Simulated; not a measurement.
# Ge2Ni2Ce, PBE: a self-consistent calculation at fixed positions

Program: an electronic-structure code (development build), plane waves with its own PAW datasets. The cell is a known structure type with other elements put in, then strained and with its atoms displaced. It was generated, and needn't be a real material.

## Input

Lengths are in Å, energies in eV and positions fractional. Keys for the starting density, mixing and convergence are left out.

```yaml
crystal:
  lattice:
    - [0.12727, 4.078498, -0.032367]
    - [4.227324, 0.12727, -0.107507]
    - [2.306962, 2.141922, -4.704823]
  atoms:
    - { symbol: Ge, position: [0.399993, 0.393038, 0.239676] }
    - { symbol: Ge, position: [0.621182, 0.639009, 0.751172] }
    - { symbol: Ni, position: [0.770371, 0.256731, 0.466256] }
    - { symbol: Ni, position: [0.267111, 0.731913, 0.508051] }
    - { symbol: Ce, position: [0.995258, 0.912734, 0.028486] }
kpoints:
  mp_grid: { grid: [5, 5, 4], shift: [0.5, 0.5, 0.5] }
magnetization:
  spin_polarized: false
scf:
  occupations: { method: fermi_dirac, width: 0.0111 }
  lower_state_search: "off"
hamiltonian:
  pseudopotentials: { kind: paw }
  xc: pbe
basis:
  ecutwfc: 420
```

## Result

- Free energy: -26847.1461 eV per cell, -5369.4292 eV per atom (its zero depends on the PAW datasets)
- Energy extrapolated to zero smearing: -26847.1448 eV per cell
- Valence electrons: 76
- k-points at the start of the run: 50
- Spin: not polarised

Electrons near each atom are the smooth valence density's integral over a sphere (radii in Å: Ge 1.40, Ni 1.38, Ce 1.40). The spheres may overlap, only waves up to 11 Å⁻¹ are summed, and the values aren't ionic charges.

| Atom | Electrons |
|---|---|
| Ge 1 | 13.57 |
| Ge 2 | 13.44 |
| Ni 3 | 17.94 |
| Ni 4 | 17.87 |
| Ce 5 | 9.46 |

Long-wave Fourier components of the smooth valence density, as its integral over the cell times exp(-iG·r), in electrons:

| h k l | d, Å | Re | Im |
|---|---|---|---|
| 0 0 1 | 4.630 | -22.9 | -3.93 |
| 0 1 1 | 3.916 | -11.4 | 3.40 |
| 0 1 0 | 3.764 | -12.5 | 4.84 |
| 1 0 1 | 3.747 | -4.62 | -0.54 |
| 1 0 0 | 3.709 | -10.0 | 1.24 |
| 1 1 1 | 3.022 | -3.92 | -0.85 |
| 1 -1 0 | 2.845 | -4.00 | 2.68 |
| 1 1 2 | 2.588 | 27.5 | 2.77 |
| 0 1 2 | 2.555 | 19.4 | 1.03 |
| 1 1 0 | 2.477 | 28.6 | -0.67 |
| 1 0 2 | 2.477 | 9.05 | -1.36 |
| 1 -1 -1 | 2.452 | 28.3 | -6.59 |
| 1 0 -1 | 2.443 | 9.79 | 0.29 |
| 0 1 -1 | 2.430 | 18.4 | 0.20 |

This state isn't known to be the ground state.
